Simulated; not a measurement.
# TaScZn2, PBE: a self-consistent calculation at fixed positions

Program: an electronic-structure code (development build), plane waves with its own PAW datasets. The cell is a known structure type with other elements put in, at an estimated volume. It was generated, and needn't be a real material.

## Input

Lengths are in Å, energies in eV and positions fractional. Keys for the starting density, mixing and convergence are left out.

```yaml
crystal:
  lattice:
    - [3.567927, 0.0, 0.0]
    - [-1.783963, 3.08992, 0.0]
    - [0.0, -2.059943, 6.613259]
  atoms:
    - { symbol: Ta, position: [0.5, 0.0, 0.5] }
    - { symbol: Sc, position: [0.0, 0.0, 0.0] }
    - { symbol: Zn, position: [0.119, 0.238, 0.357] }
    - { symbol: Zn, position: [0.881, 0.762, 0.643] }
kpoints:
  mp_grid: { grid: [6, 6, 3], shift: [0.0, 0.0, 0.0] }
magnetization:
  spin_polarized: false
scf:
  occupations: { method: cold, width: 0.2506 }
  lower_state_search: "off"
hamiltonian:
  pseudopotentials: { kind: paw }
  xc: pbe
basis:
  ecutwfc: 420
```

## Result

- Free energy: -18698.5647 eV per cell, -4674.6412 eV per atom (its zero depends on the PAW datasets)
- Energy extrapolated to zero smearing: -18698.5664 eV per cell
- Valence electrons: 48
- k-points at the start of the run: 34
- Spin: not polarised

Electrons near each atom are the smooth valence density's integral over a sphere (radii in Å: Ta 1.40, Sc 1.40, Zn 1.40). The spheres may overlap, only waves up to 11 Å⁻¹ are summed, and the values aren't ionic charges.

| Atom | Electrons |
|---|---|
| Ta 1 | 11.98 |
| Sc 2 | 9.54 |
| Zn 3 | 12.38 |
| Zn 4 | 12.38 |

Long-wave Fourier components of the smooth valence density, as its integral over the cell times exp(-iG·r), in electrons:

| h k l | d, Å | Re | Im |
|---|---|---|---|
| 0 0 1 | 6.613 | -15.3 | 0.00 |
| 0 0 2 | 3.307 | 9.97 | 0.00 |
| 1 0 0 | 3.053 | 12.1 | 0.00 |
| 1 -1 0 | 3.053 | 12.1 | 0.00 |
| 0 1 -1 | 3.053 | 12.1 | 0.00 |
| 1 0 -1 | 2.950 | 13.9 | 0.00 |
| 0 1 0 | 2.950 | 13.9 | 0.00 |
| 1 -1 1 | 2.950 | 13.9 | 0.00 |
| 1 0 1 | 2.623 | -4.25 | 0.00 |
| 1 -1 -1 | 2.623 | -4.25 | 0.00 |
| 0 1 -2 | 2.623 | -4.24 | 0.00 |
| 1 -1 2 | 2.438 | -11.9 | 0.00 |
| 0 1 1 | 2.438 | -11.9 | 0.00 |
| 1 0 -2 | 2.438 | -11.9 | 0.00 |

This state isn't known to be the ground state.
